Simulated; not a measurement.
# N16P8Li8, r2SCAN: a self-consistent calculation at fixed positions

Program: an electronic-structure code (development build), plane waves with its own PAW datasets. The cell is a slab in vacuum. It was generated, and needn't be a real material.

## Input

Lengths are in Å, energies in eV and positions fractional. Keys for the starting density, mixing and convergence are left out.

```yaml
crystal:
  lattice:
    - [4.42212, 0.0, 0.0]
    - [0.025207, 4.445186, 0.0]
    - [0.0, 0.0, 22.173445]
  atoms:
    - { symbol: "N", position: [0.962383, 0.49507, 0.057959] }
    - { symbol: "N", position: [0.438814, 0.98344, 0.214118] }
    - { symbol: "N", position: [0.951499, 0.48208, 0.375173] }
    - { symbol: "N", position: [0.418381, 0.021655, 0.527459] }
    - { symbol: "N", position: [0.533988, 0.558675, 0.131338] }
    - { symbol: "N", position: [0.005011, 0.091474, 0.291598] }
    - { symbol: "N", position: [0.529678, 0.573926, 0.450339] }
    - { symbol: "N", position: [0.002603, 0.070148, 0.594812] }
    - { symbol: "N", position: [0.422409, 0.157364, 0.054352] }
    - { symbol: "N", position: [0.930373, 0.628091, 0.214728] }
    - { symbol: "N", position: [0.441242, 0.194469, 0.366736] }
    - { symbol: "N", position: [0.938521, 0.683435, 0.526219] }
    - { symbol: "N", position: [0.865733, 0.049548, 0.137586] }
    - { symbol: "N", position: [0.3426, 0.599438, 0.291015] }
    - { symbol: "N", position: [0.870706, 0.071717, 0.456582] }
    - { symbol: "N", position: [0.327988, 0.602895, 0.599652] }
    - { symbol: P, position: [0.72353, 0.323178, 0.099444] }
    - { symbol: P, position: [0.162521, 0.813034, 0.255323] }
    - { symbol: P, position: [0.70588, 0.334016, 0.40569] }
    - { symbol: P, position: [0.191981, 0.876067, 0.563391] }
    - { symbol: P, position: [0.196371, 0.325614, 0.015864] }
    - { symbol: P, position: [0.671387, 0.852322, 0.180452] }
    - { symbol: P, position: [0.180073, 0.322803, 0.330007] }
    - { symbol: P, position: [0.696286, 0.839721, 0.476323] }
    - { symbol: Li, position: [0.168499, 0.835814, 0.099086] }
    - { symbol: Li, position: [0.679006, 0.341126, 0.250838] }
    - { symbol: Li, position: [0.199222, 0.833877, 0.409901] }
    - { symbol: Li, position: [0.654461, 0.345645, 0.564211] }
    - { symbol: Li, position: [0.681477, 0.825852, 0.017504] }
    - { symbol: Li, position: [0.199362, 0.295556, 0.17697] }
    - { symbol: Li, position: [0.718972, 0.822042, 0.328419] }
    - { symbol: Li, position: [0.196402, 0.3594, 0.480908] }
kpoints:
  mp_grid: { grid: [4, 4, 1], shift: [0.0, 0.0, 0.0] }
magnetization:
  spin_polarized: false
scf:
  occupations: { method: fermi_dirac }
  lower_state_search: "off"
hamiltonian:
  pseudopotentials: { kind: paw }
  xc: r2scan
basis:
  ecutwfc: 500
```

## Result

- Free energy: -13877.7289 eV per cell, -433.6790 eV per atom (its zero depends on the PAW datasets)
- Energy extrapolated to zero smearing: -13877.6022 eV per cell
- Valence electrons: 144
- k-points at the start of the run: 10
- Spin: not polarised

Electrons near each atom are the smooth valence density's integral over a sphere (radii in Å: N 1.02, P 1.39, Li 1.40). The spheres may overlap, only waves up to 11 Å⁻¹ are summed, and the values aren't ionic charges.

| Atom | Electrons |
|---|---|
| N 1 | 5.49 |
| N 2 | 5.69 |
| N 3 | 5.74 |
| N 4 | 5.46 |
| N 5 | 5.41 |
| N 6 | 5.56 |
| N 7 | 5.57 |
| N 8 | 5.13 |
| N 9 | 5.37 |
| N 10 | 5.42 |
| N 11 | 5.61 |
| N 12 | 5.30 |
| N 13 | 5.57 |
| N 14 | 5.62 |
| N 15 | 5.63 |
| N 16 | 4.81 |
| P 17 | 8.00 |
| P 18 | 8.45 |
| P 19 | 8.36 |
| P 20 | 9.78 |
| P 21 | 6.60 |
| P 22 | 8.47 |
| P 23 | 8.64 |
| P 24 | 8.74 |
| Li 25 | 3.73 |
| Li 26 | 3.74 |
| Li 27 | 3.40 |
| Li 28 | 3.42 |
| Li 29 | 2.80 |
| Li 30 | 3.59 |
| Li 31 | 3.46 |
| Li 32 | 3.71 |

Long-wave Fourier components of the smooth valence density, as its integral over the cell times exp(-iG·r), in electrons:

| h k l | d, Å | Re | Im |
|---|---|---|---|
| 0 0 1 | 22.173 | -26.7 | -62.2 |
| 0 0 2 | 11.087 | 17.9 | -17.2 |
| 0 0 3 | 7.391 | -9.47 | -1.96 |
| 0 0 4 | 5.543 | 1.47 | -16.3 |
| 0 1 0 | 4.445 | 0.40 | -0.97 |
| 0 0 5 | 4.435 | 3.55 | -1.86 |
| 1 0 0 | 4.422 | 3.01 | -1.24 |
| 0 1 1 | 4.359 | -4.95 | -3.00 |
| 0 1 -1 | 4.359 | -1.20 | -6.67 |
| 1 0 1 | 4.337 | 1.42 | 2.36 |
| 1 0 -1 | 4.337 | -5.52 | 2.57 |
| 0 1 2 | 4.126 | 4.80 | -8.00 |
| 0 1 -2 | 4.126 | -5.60 | 1.56 |
| 1 0 2 | 4.107 | -1.43 | 2.60 |

This state isn't known to be the ground state.
